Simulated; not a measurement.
# TiCs2Br6, PBE: a self-consistent calculation at fixed positions

Program: an electronic-structure code (development build), plane waves with its own PAW datasets. The cell is a known structure type with other elements put in, then strained and with its atoms displaced. It was generated, and needn't be a real material.

## Input

Lengths are in Å, energies in eV and positions fractional. Keys for the starting density, mixing and convergence are left out.

```yaml
crystal:
  lattice:
    - [-0.053028, 5.25002, 5.387116]
    - [5.222581, 0.018258, 5.31583]
    - [5.261579, 5.217732, -0.02074]
  atoms:
    - { symbol: Ti, position: [0.972049, 0.003417, 0.992872] }
    - { symbol: Cs, position: [0.240543, 0.260925, 0.254888] }
    - { symbol: Cs, position: [0.729887, 0.751062, 0.750371] }
    - { symbol: Br, position: [0.778994, 0.223958, 0.260012] }
    - { symbol: Br, position: [0.268798, 0.739196, 0.211809] }
    - { symbol: Br, position: [0.254082, 0.745737, 0.771451] }
    - { symbol: Br, position: [0.777794, 0.22524, 0.767222] }
    - { symbol: Br, position: [0.230825, 0.224174, 0.75745] }
    - { symbol: Br, position: [0.74806, 0.757759, 0.257633] }
kpoints:
  mp_grid: { grid: [3, 3, 3], shift: [0.0, 0.5, 0.5] }
magnetization:
  spin_polarized: false
scf:
  occupations: { method: fermi_dirac, width: 0.123 }
  lower_state_search: "off"
hamiltonian:
  pseudopotentials: { kind: paw }
  xc: pbe
basis:
  ecutwfc: 420
```

## Result

- Free energy: -30553.2330 eV per cell, -3394.8037 eV per atom (its zero depends on the PAW datasets)
- Energy extrapolated to zero smearing: -30553.2254 eV per cell
- Valence electrons: 72
- k-points at the start of the run: 14
- Spin: not polarised

Electrons near each atom are the smooth valence density's integral over a sphere (radii in Å: Ti 1.40, Cs 1.40, Br 1.40). The spheres may overlap, only waves up to 11 Å⁻¹ are summed, and the values aren't ionic charges.

| Atom | Electrons |
|---|---|
| Ti 1 | 10.99 |
| Cs 2 | 6.69 |
| Cs 3 | 6.70 |
| Br 4 | 6.08 |
| Br 5 | 6.08 |
| Br 6 | 6.10 |
| Br 7 | 6.22 |
| Br 8 | 6.10 |
| Br 9 | 6.09 |

Long-wave Fourier components of the smooth valence density, as its integral over the cell times exp(-iG·r), in electrons:

| h k l | d, Å | Re | Im |
|---|---|---|---|
| 1 0 0 | 6.161 | 11.5 | 1.41 |
| 0 0 1 | 6.111 | 12.4 | 0.41 |
| 1 1 1 | 6.080 | 15.0 | 1.99 |
| 0 1 0 | 6.053 | 12.2 | 0.14 |
| 1 1 0 | 5.361 | 8.41 | -0.93 |
| 0 1 1 | 5.268 | 8.00 | 2.88 |
| 1 0 1 | 5.225 | 8.15 | 0.15 |
| 1 0 -1 | 3.790 | 8.64 | -0.51 |
| 2 1 1 | 3.760 | 8.49 | 2.34 |
| 1 2 1 | 3.725 | 8.91 | 1.68 |
| 0 1 -1 | 3.724 | 8.96 | -0.42 |
| 1 -1 0 | 3.714 | 9.11 | 6.42 |
| 1 1 2 | 3.705 | 9.11 | 3.33 |
| 2 1 0 | 3.245 | 7.10 | 2.18 |

This state isn't known to be the ground state.
